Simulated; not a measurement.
# O8Lu2Cr2, a composed functional: a self-consistent calculation at fixed positions

Program: an electronic-structure code (development build), plane waves with its own PAW datasets. The cell is a known structure type with other elements put in, at an estimated volume. It was generated, and needn't be a real material.

## Input

Lengths are in Å, energies in eV and positions fractional. Keys for the starting density, mixing and convergence are left out.

```yaml
crystal:
  lattice:
    - [-3.49349288, 3.49349288, 3.084839]
    - [3.49349288, -3.49349288, 3.084839]
    - [3.49349288, 3.49349288, -3.084839]
  atoms:
    - { symbol: O, position: [0.54, 0.35, 0.19] }
    - { symbol: O, position: [0.1, 0.41, 0.31] }
    - { symbol: O, position: [0.16, 0.35, 0.81] }
    - { symbol: O, position: [0.1, 0.79, 0.69] }
    - { symbol: O, position: [0.21, 0.9, 0.31] }
    - { symbol: O, position: [0.65, 0.46, 0.81] }
    - { symbol: O, position: [0.59, 0.9, 0.69] }
    - { symbol: O, position: [0.65, 0.84, 0.19] }
    - { symbol: Lu, position: [0.0, 0.0, 0.0] }
    - { symbol: Lu, position: [0.75, 0.25, 0.5] }
    - { symbol: Cr, position: [0.5, 0.5, 0.0] }
    - { symbol: Cr, position: [0.25, 0.75, 0.5] }
kpoints:
  mp_grid: { grid: [4, 4, 4], shift: [0.0, 0.0, 0.0] }
magnetization:
  spin_polarized: false
scf:
  occupations: { method: fermi_dirac }
  lower_state_search: "off"
hamiltonian:
  pseudopotentials: { kind: paw }
  xc: { exchange: b88, correlation: pbe }
basis:
  ecutwfc: 420
```

## Result

- Free energy: -40860.7399 eV per cell, -3405.0617 eV per atom (its zero depends on the PAW datasets)
- Energy extrapolated to zero smearing: -40860.5916 eV per cell
- Valence electrons: 126
- k-points at the start of the run: 13
- Spin: not polarised

Electrons near each atom are the smooth valence density's integral over a sphere (radii in Å: O 0.95, Lu 1.40, Cr 1.40). The spheres may overlap, only waves up to 11 Å⁻¹ are summed, and the values aren't ionic charges.

| Atom | Electrons |
|---|---|
| O 1 | 5.82 |
| O 2 | 5.82 |
| O 3 | 5.82 |
| O 4 | 5.82 |
| O 5 | 5.82 |
| O 6 | 5.82 |
| O 7 | 5.82 |
| O 8 | 5.82 |
| Lu 9 | 22.88 |
| Lu 10 | 22.88 |
| Cr 11 | 17.43 |
| Cr 12 | 17.43 |

Long-wave Fourier components of the smooth valence density, as its integral over the cell times exp(-iG·r), in electrons:

| h k l | d, Å | Re | Im |
|---|---|---|---|
| 1 0 -1 | 4.625 | 6.15 | -6.15 |
| 0 1 0 | 4.625 | 6.15 | -6.15 |
| 0 1 -1 | 4.625 | 6.15 | 6.15 |
| 1 0 0 | 4.625 | 6.15 | 6.15 |
| 1 -1 1 | 3.494 | 62.4 | 0.00 |
| 1 -1 -1 | 3.494 | 62.4 | 0.00 |
| 0 1 1 | 2.788 | 1.90 | 1.90 |
| 0 1 -2 | 2.788 | 1.90 | -1.90 |
| 1 0 -2 | 2.788 | 1.90 | 1.90 |
| 1 -2 0 | 2.788 | 1.90 | -1.90 |
| 1 -2 1 | 2.788 | 1.90 | 1.90 |
| 2 -1 0 | 2.788 | 1.90 | -1.90 |
| 2 -1 -1 | 2.788 | 1.90 | 1.90 |
| 1 0 1 | 2.788 | 1.90 | -1.90 |

This state isn't known to be the ground state.
